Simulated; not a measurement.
# Si2Mo2PrC, r2SCAN: a self-consistent calculation at fixed positions

Program: an electronic-structure code (development build), plane waves with its own PAW datasets. The cell is strained, with displaced atoms. It was generated, and needn't be a real material.

## Input

Lengths are in Å, energies in eV and positions fractional. Keys for the starting density, mixing and convergence are left out.

```yaml
crystal:
  lattice:
    - [4.317425, -0.05611, 0.143598]
    - [-0.05611, 3.884023, 0.00117]
    - [0.184334, 0.001502, 5.489151]
  atoms:
    - { symbol: Si, position: [0.472772, 0.490787, 0.250312] }
    - { symbol: Si, position: [0.468719, 0.499289, 0.726835] }
    - { symbol: Mo, position: [0.997615, 0.522283, 0.992864] }
    - { symbol: Mo, position: [0.493476, 0.991195, 0.986497] }
    - { symbol: Pr, position: [0.998311, 0.964877, 0.502955] }
    - { symbol: C, position: [0.992512, 0.009294, 0.00654] }
kpoints:
  mp_grid: { grid: [4, 5, 4], shift: [0.5, 0.0, 0.5] }
magnetization:
  spin_polarized: true
scf:
  occupations: { method: fermi_dirac }
hamiltonian:
  pseudopotentials: { kind: paw }
  xc: r2scan
basis:
  ecutwfc: 500
```

## Result

- Free energy: -18415.3747 eV per cell, -3069.2291 eV per atom (its zero depends on the PAW datasets)
- Energy extrapolated to zero smearing: -18415.2933 eV per cell
- Valence electrons: 53
- k-points at the start of the run: 40
- Spin: collinear
- Total spin moment of the cell: about 2.2 μB

Electrons near each atom are the smooth valence density's integral over a sphere (radii in Å: Si 1.40, Mo 1.40, Pr 1.40, C 1.06). The spheres may overlap, only waves up to 11 Å⁻¹ are summed, and the values aren't ionic charges. The spin moments are the program's own, from other spheres that don't overlap.

| Atom | Electrons | Spin moment, μB |
|---|---|---|
| Si 1 | 3.79 | -0.01 |
| Si 2 | 3.85 | -0.01 |
| Mo 3 | 13.42 | -0.03 |
| Mo 4 | 13.25 | -0.03 |
| Pr 5 | 10.51 | 2.10 |
| C 6 | 4.18 | -0.01 |

Long-wave Fourier components of the smooth valence density, as its integral over the cell times exp(-iG·r), in electrons:

| h k l | d, Å | Re | Im |
|---|---|---|---|
| 0 0 1 | 5.480 | 16.3 | 1.52 |
| 1 0 0 | 4.309 | 7.11 | -0.88 |
| 0 1 0 | 3.883 | 6.64 | 3.32 |
| 1 0 1 | 3.503 | -3.87 | -0.46 |
| 1 0 -1 | 3.282 | -3.65 | 0.18 |
| 0 1 1 | 3.171 | -3.44 | 0.48 |
| 0 1 -1 | 3.165 | -3.04 | -0.22 |
| 1 -1 0 | 2.925 | -5.41 | -1.60 |
| 1 1 0 | 2.846 | -5.44 | 1.82 |
| 0 0 2 | 2.740 | 19.2 | 1.20 |
| 1 -1 1 | 2.629 | -15.7 | -0.66 |
| 1 1 1 | 2.574 | -15.1 | -1.67 |
| 1 -1 -1 | 2.534 | -14.8 | 1.00 |
| 1 1 -1 | 2.480 | -14.3 | 0.01 |

This state isn't known to be the ground state. An open f shell has many self-consistent states, and a run often ends in a higher one.
